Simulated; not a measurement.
# C2SH6, PBE: a self-consistent calculation at fixed positions

Program: an electronic-structure code (development build), plane waves with its own PAW datasets. The system is an isolated atom, molecule or cluster in a periodic box.

## Input

Lengths are in Å, energies in eV and positions fractional. Keys for the starting density, mixing and convergence are left out.

```yaml
crystal:
  lattice:
    - [15.501724, 0.0, 0.0]
    - [0.0, 14.378513, 0.0]
    - [0.0, 0.0, 13.33811]
  atoms:
    - { symbol: C, position: [0.562230375, 0.545255883, 0.48624862] }
    - { symbol: S, position: [0.534764349, 0.431729488, 0.536490211] }
    - { symbol: C, position: [0.417878426, 0.43938473, 0.502320169] }
    - { symbol: H, position: [0.56947347, 0.593285065, 0.544971216] }
    - { symbol: H, position: [0.622754472, 0.535627525, 0.462902198] }
    - { symbol: H, position: [0.518643553, 0.572040303, 0.438439645] }
    - { symbol: H, position: [0.404650266, 0.406714935, 0.441259663] }
    - { symbol: H, position: [0.40128271, 0.511560949, 0.502744645] }
    - { symbol: H, position: [0.377245528, 0.409501235, 0.561560355] }
kpoints:
  mp_grid: { grid: [1, 1, 1], shift: [0.0, 0.0, 0.0] }
magnetization:
  spin_polarized: false
scf:
  occupations: { method: fixed }
  lower_state_search: "off"
hamiltonian:
  pseudopotentials: { kind: paw }
  xc: pbe
basis:
  ecutwfc: 420
```

## Result

- Free energy: -1499.3681 eV per cell, -166.5965 eV per atom (its zero depends on the PAW datasets)
- Valence electrons: 20
- k-points at the start of the run: 1
- Spin: not polarised

Electrons near each atom are the smooth valence density's integral over a sphere (radii in Å: C 1.06, S 1.32, H 0.66). The spheres may overlap, only waves up to 11 Å⁻¹ are summed, and the values aren't ionic charges.

| Atom | Electrons |
|---|---|
| C 1 | 4.75 |
| S 2 | 5.61 |
| C 3 | 4.61 |
| H 4 | 0.93 |
| H 5 | 1.00 |
| H 6 | 0.98 |
| H 7 | 1.06 |
| H 8 | 0.90 |
| H 9 | 0.87 |

Long-wave Fourier components of the smooth valence density, as its integral over the cell times exp(-iG·r), in electrons:

| h k l | d, Å | Re | Im |
|---|---|---|---|
| 1 0 0 | 15.502 | -17.6 | 0.30 |
| 0 1 0 | 14.379 | -17.9 | -2.67 |
| 0 0 1 | 13.338 | -18.9 | 0.79 |
| 1 1 0 | 10.542 | 14.2 | 2.00 |
| 1 -1 0 | 10.542 | 17.4 | -2.63 |
| 1 0 1 | 10.111 | 16.7 | -1.00 |
| 1 0 -1 | 10.111 | 16.7 | 0.48 |
| 0 1 1 | 9.779 | 17.7 | 1.83 |
| 0 1 -1 | 9.779 | 16.3 | 3.13 |
| 1 1 1 | 8.271 | -14.1 | -1.15 |
| 1 1 -1 | 8.271 | -12.7 | -2.59 |
| 1 -1 1 | 8.271 | -15.9 | 2.93 |
| 1 -1 -1 | 8.271 | -17.1 | 1.90 |
| 2 0 0 | 7.751 | 11.6 | -0.99 |

This state isn't known to be the ground state.
